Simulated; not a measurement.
# F3CsMn, a composed functional: a self-consistent calculation at fixed positions

Program: an electronic-structure code (development build), plane waves with its own PAW datasets. The cell is a known structure type with other elements put in, then strained and with its atoms displaced. It was generated, and needn't be a real material.

## Input

Lengths are in Å, energies in eV and positions fractional. Keys for the starting density, mixing and convergence are left out.

```yaml
crystal:
  lattice:
    - [4.363828, -0.000276, -0.007291]
    - [-0.000276, 4.361578, -0.007863]
    - [-0.007291, -0.007863, 4.319342]
  atoms:
    - { symbol: F, position: [0.511834, 0.015223, 0.968559] }
    - { symbol: F, position: [0.956652, 0.48623, 0.992367] }
    - { symbol: F, position: [0.971832, 0.007919, 0.491564] }
    - { symbol: Cs, position: [0.460212, 0.497134, 0.484348] }
    - { symbol: Mn, position: [0.04963, 0.986018, 0.095605], spin: 4.5 }
kpoints:
  mp_grid: { grid: [3, 3, 3], shift: [0, 0, 0] }
magnetization:
  spin_polarized: true
scf:
  occupations: { method: fermi_dirac }
hamiltonian:
  pseudopotentials: { kind: paw }
  xc: { preset: r2scan0, exx: 0.082 }
basis:
  ecutwfc: 500
```

## Result

The hybrid ran on the mesh above. Its free energy and density were then corrected to a 4×4×4 mesh, by adding the change that an r2SCAN run showed between the two meshes.

- Free energy: -12023.6927 eV per cell, -2404.7385 eV per atom (its zero depends on the PAW datasets)
- Valence electrons: 45
- k-points at the start of the run: 14
- Spin: collinear
- Total spin moment of the cell: about 5.0 μB

Electrons near each atom are the smooth valence density's integral over a sphere (radii in Å: F 0.96, Cs 1.40, Mn 1.40). The spheres may overlap, only waves up to 11 Å⁻¹ are summed, and the values aren't ionic charges. The spin moments are the program's own, from other spheres that don't overlap.

| Atom | Electrons | Spin moment, μB |
|---|---|---|
| F 1 | 6.73 | 0.06 |
| F 2 | 6.72 | 0.06 |
| F 3 | 6.83 | 0.09 |
| Cs 4 | 6.72 | 0.01 |
| Mn 5 | 14.44 | 3.74 |

Long-wave Fourier components of the smooth valence density, as its integral over the cell times exp(-iG·r), in electrons:

| h k l | d, Å | Re | Im |
|---|---|---|---|
| 1 0 0 | 4.364 | 12.6 | -1.68 |
| 0 1 0 | 4.362 | 13.2 | -0.51 |
| 0 0 1 | 4.319 | 11.2 | -6.12 |
| 1 -1 0 | 3.085 | 6.99 | -3.25 |
| 1 1 0 | 3.085 | 7.97 | -1.81 |
| 1 0 -1 | 3.075 | 7.60 | 5.54 |
| 0 1 -1 | 3.075 | 5.35 | 5.13 |
| 1 0 1 | 3.065 | 3.56 | -7.41 |
| 0 1 1 | 3.063 | 6.57 | -4.98 |
| 1 1 -1 | 2.516 | -7.59 | 3.01 |
| 1 -1 1 | 2.511 | -11.2 | -12.0 |
| 1 -1 -1 | 2.510 | -7.48 | 0.93 |
| 1 1 1 | 2.504 | -9.86 | -10.5 |
| 2 0 0 | 2.182 | 19.9 | -1.22 |

This state isn't known to be the ground state.
